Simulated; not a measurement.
# Pd4Co4O8F, PBE: a self-consistent calculation at fixed positions

Program: an electronic-structure code (development build), plane waves with its own PAW datasets. The cell is a crystal's, with a point defect. It was generated, and needn't be a real material.

## Input

Lengths are in Å, energies in eV and positions fractional. Keys for the starting density, mixing and convergence are left out.

```yaml
crystal:
  lattice:
    - [4.267784, 2.481792, -0.090612]
    - [-2.838497, 4.951993, 0.045879]
    - [1.303655, 0.814084, 5.807485]
  atoms:
    - { symbol: Pd, position: [0.981515, 0.002016, 0.01764], spin: 1.0 }
    - { symbol: Pd, position: [0.013074, 0.498855, 0.004124], spin: 1.0 }
    - { symbol: Pd, position: [0.495429, 0.75644, 0.992695], spin: 1.0 }
    - { symbol: Pd, position: [0.497756, 0.253369, 0.996889], spin: 1.0 }
    - { symbol: Co, position: [0.009847, 0.255681, 0.514089], spin: 3.0 }
    - { symbol: Co, position: [0.994848, 0.756379, 0.489528], spin: 3.0 }
    - { symbol: Co, position: [0.514406, 0.475669, 0.514607], spin: 3.0 }
    - { symbol: Co, position: [0.519139, 0.980852, 0.489884], spin: 3.0 }
    - { symbol: O, position: [0.414183, 0.749494, 0.339611] }
    - { symbol: O, position: [0.378317, 0.254754, 0.340699] }
    - { symbol: O, position: [0.865909, 0.000437, 0.34185] }
    - { symbol: O, position: [0.883024, 0.501949, 0.32819] }
    - { symbol: O, position: [0.140745, 0.489415, 0.649941] }
    - { symbol: O, position: [0.110815, 0.987477, 0.669262] }
    - { symbol: O, position: [0.600208, 0.742798, 0.63594] }
    - { symbol: O, position: [0.608028, 0.245151, 0.65414] }
    - { symbol: F, position: [0.780755, 0.296606, 0.276419] }
kpoints:
  mp_grid: { grid: [4, 3, 3], shift: [0.0, 0.0, 0.5] }
magnetization:
  spin_polarized: true
scf:
  occupations: { method: gaussian, width: 0.0708 }
hamiltonian:
  pseudopotentials: { kind: paw }
  xc: pbe
basis:
  ecutwfc: 420
```

## Result

- Free energy: -53722.6615 eV per cell, -3160.1566 eV per atom (its zero depends on the PAW datasets)
- Energy extrapolated to zero smearing: -53722.6524 eV per cell
- Valence electrons: 195
- k-points at the start of the run: 19
- Spin: collinear
- Total spin moment of the cell: about 0.8 μB

Electrons near each atom are the smooth valence density's integral over a sphere (radii in Å: Pd 1.40, Co 1.39, O 0.95, F 0.96). The spheres may overlap, only waves up to 11 Å⁻¹ are summed, and the values aren't ionic charges. The spin moments are the program's own, from other spheres that don't overlap.

| Atom | Electrons | Spin moment, μB |
|---|---|---|
| Pd 1 | 17.58 | 0.02 |
| Pd 2 | 17.62 | 0.01 |
| Pd 3 | 17.34 | 0.02 |
| Pd 4 | 17.45 | 0.02 |
| Co 5 | 18.13 | 0.02 |
| Co 6 | 17.77 | 0.30 |
| Co 7 | 19.08 | 0.01 |
| Co 8 | 18.90 | 0.01 |
| O 9 | 5.74 | 0.00 |
| O 10 | 5.77 | 0.00 |
| O 11 | 5.91 | 0.00 |
| O 12 | 6.08 | 0.04 |
| O 13 | 5.76 | 0.01 |
| O 14 | 5.69 | 0.04 |
| O 15 | 5.85 | 0.01 |
| O 16 | 5.87 | 0.00 |
| F 17 | 7.15 | 0.09 |

Long-wave Fourier components of the smooth valence density, as its integral over the cell times exp(-iG·r), in electrons:

| h k l | d, Å | Re | Im |
|---|---|---|---|
| 0 0 1 | 5.834 | -23.5 | -7.41 |
| 0 1 0 | 5.707 | -1.60 | -6.80 |
| 1 0 0 | 4.796 | -0.78 | 8.55 |
| 1 0 1 | 4.231 | 9.47 | -7.60 |
| 0 1 1 | 4.114 | -2.60 | -0.53 |
| 0 1 -1 | 4.047 | 3.68 | 1.78 |
| 1 1 0 | 3.675 | 3.51 | 1.13 |
| 1 -1 0 | 3.668 | -3.58 | 4.09 |
| 1 1 1 | 3.421 | -0.14 | -0.49 |
| 1 -1 1 | 3.377 | -3.20 | 7.25 |
| 1 0 -1 | 3.336 | -6.27 | -0.32 |
| 0 0 2 | 2.917 | 75.7 | -1.94 |
| 1 -1 -1 | 2.890 | -0.34 | -5.04 |
| 1 1 -1 | 2.870 | 1.38 | 2.81 |

This state isn't known to be the ground state.
